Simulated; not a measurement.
# TlBiSe2, r2SCAN: a self-consistent calculation at fixed positions

Program: an electronic-structure code (development build), plane waves with its own PAW datasets. The cell is a known structure type with other elements put in, then strained and with its atoms displaced. It was generated, and needn't be a real material.

## Input

Lengths are in Å, energies in eV and positions fractional. Keys for the starting density, mixing and convergence are left out.

```yaml
crystal:
  lattice:
    - [2.105785, 3.659322, 0.00648]
    - [-2.156905, 3.688836, 0.011082]
    - [0.008866, -2.431374, 7.526893]
  atoms:
    - { symbol: Tl, position: [0.434234, 0.468227, 0.483327] }
    - { symbol: Bi, position: [0.981801, 0.049516, 0.017531] }
    - { symbol: Se, position: [0.353365, 0.250143, 0.783534] }
    - { symbol: Se, position: [0.680607, 0.740176, 0.215704] }
kpoints:
  mp_grid: { grid: [5, 5, 3], shift: [0.0, 0.0, 0.5] }
magnetization:
  spin_polarized: false
scf:
  occupations: { method: fermi_dirac, width: 0.109 }
  lower_state_search: "off"
hamiltonian:
  pseudopotentials: { kind: paw }
  xc: r2scan
basis:
  ecutwfc: 500
```

## Result

- Free energy: -34827.2470 eV per cell, -8706.8118 eV per atom (its zero depends on the PAW datasets)
- Energy extrapolated to zero smearing: -34827.2448 eV per cell
- Valence electrons: 60
- k-points at the start of the run: 38
- Spin: not polarised

Electrons near each atom are the smooth valence density's integral over a sphere (radii in Å: Tl 1.40, Bi 1.40, Se 1.40). The spheres may overlap, only waves up to 11 Å⁻¹ are summed, and the values aren't ionic charges.

| Atom | Electrons |
|---|---|
| Tl 1 | 11.20 |
| Bi 2 | 12.69 |
| Se 3 | 15.01 |
| Se 4 | 15.07 |

Long-wave Fourier components of the smooth valence density, as the integral over the cell of the density times exp(-iG·r), in electrons:

| h k l | d, Å | Re | Im |
|---|---|---|---|
| 0 0 1 | 7.533 | 7.99 | -2.59 |
| 0 0 2 | 3.766 | -4.97 | -0.41 |
| 0 1 0 | 3.663 | 0.02 | -4.47 |
| 1 1 -1 | 3.623 | 10.6 | -5.46 |
| 1 0 0 | 3.618 | -10.8 | -0.90 |
| 0 1 -1 | 3.520 | -6.65 | -1.73 |
| 1 1 0 | 3.499 | -4.56 | 4.36 |
| 1 0 -1 | 3.486 | -6.05 | 6.87 |
| 0 1 1 | 3.107 | 35.9 | -0.43 |
| 1 0 1 | 3.075 | 30.3 | 1.82 |
| 1 1 -2 | 3.073 | 36.5 | 1.18 |
| 0 1 -2 | 2.861 | -7.28 | -0.80 |
| 1 1 1 | 2.857 | -12.7 | -5.48 |
| 1 0 -2 | 2.846 | 2.99 | 0.85 |

This state isn't known to be the ground state.
